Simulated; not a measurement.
# Os2PtRh4Al6, r2SCAN: a self-consistent calculation at fixed positions

Program: an electronic-structure code (development build), plane waves with its own PAW datasets. The cell is a crystal's, with a point defect. It was generated, and needn't be a real material.

## Input

Lengths are in Å, energies in eV and positions fractional. Keys for the starting density, mixing and convergence are left out.

```yaml
crystal:
  lattice:
    - [1.887352, 3.33867, 0.033822]
    - [-1.828894, 3.304919, 0.043239]
    - [-0.057789, -2.033569, 15.564297]
  atoms:
    - { symbol: Os, position: [0.981652, 0.015381, 0.008936] }
    - { symbol: Os, position: [0.396078, 0.447995, 0.288387] }
    - { symbol: Pt, position: [0.552515, 0.60978, 0.70193] }
    - { symbol: Rh, position: [0.155824, 0.145361, 0.407081] }
    - { symbol: Rh, position: [0.854923, 0.887966, 0.59688] }
    - { symbol: Rh, position: [0.761186, 0.70859, 0.190437] }
    - { symbol: Rh, position: [0.346058, 0.224277, 0.815706] }
    - { symbol: Al, position: [0.852598, 0.788623, 0.442329] }
    - { symbol: Al, position: [0.185991, 0.141203, 0.555968] }
    - { symbol: Al, position: [0.695906, 0.674764, 0.050292] }
    - { symbol: Al, position: [0.313198, 0.316541, 0.948427] }
    - { symbol: Al, position: [0.041224, 0.05861, 0.143075] }
    - { symbol: Al, position: [0.942013, 0.90767, 0.855986] }
kpoints:
  mp_grid: { grid: [6, 6, 2], shift: [0.0, 0.0, 0.0] }
magnetization:
  spin_polarized: false
scf:
  occupations: { method: fermi_dirac }
  lower_state_search: "off"
hamiltonian:
  pseudopotentials: { kind: paw }
  xc: r2scan
basis:
  ecutwfc: 500
```

## Result

- Free energy: -64228.2574 eV per cell, -4940.6352 eV per atom (its zero depends on the PAW datasets)
- Energy extrapolated to zero smearing: -64228.0942 eV per cell
- Valence electrons: 136
- k-points at the start of the run: 40
- Spin: not polarised

Electrons near each atom are the smooth valence density's integral over a sphere (radii in Å: Os 1.40, Pt 1.40, Rh 1.40, Al 1.40). The spheres may overlap, only waves up to 11 Å⁻¹ are summed, and the values aren't ionic charges.

| Atom | Electrons |
|---|---|
| Os 1 | 16.07 |
| Os 2 | 14.55 |
| Pt 3 | 16.94 |
| Rh 4 | 16.79 |
| Rh 5 | 16.73 |
| Rh 6 | 16.93 |
| Rh 7 | 16.95 |
| Al 8 | 3.08 |
| Al 9 | 3.09 |
| Al 10 | 3.76 |
| Al 11 | 3.61 |
| Al 12 | 3.56 |
| Al 13 | 3.46 |

Long-wave Fourier components of the smooth valence density, as its integral over the cell times exp(-iG·r), in electrons:

| h k l | d, Å | Re | Im |
|---|---|---|---|
| 0 0 1 | 15.587 | -4.59 | 0.90 |
| 0 0 2 | 7.793 | -16.3 | -3.68 |
| 0 0 3 | 5.196 | 10.1 | -0.46 |
| 0 0 4 | 3.897 | 2.36 | 1.44 |
| 1 1 -1 | 3.307 | 4.89 | -0.30 |
| 1 1 0 | 3.298 | -5.02 | 1.85 |
| 1 0 0 | 3.261 | 0.32 | 0.56 |
| 1 0 -1 | 3.233 | 1.22 | 12.4 |
| 0 1 0 | 3.214 | 7.41 | 1.60 |
| 0 1 -1 | 3.181 | -0.53 | -6.88 |
| 1 1 -2 | 3.175 | 8.08 | 4.18 |
| 1 0 1 | 3.153 | 1.27 | -7.30 |
| 1 1 1 | 3.152 | -0.10 | 4.78 |
| 0 0 5 | 3.117 | 31.1 | -8.80 |

This state isn't known to be the ground state.
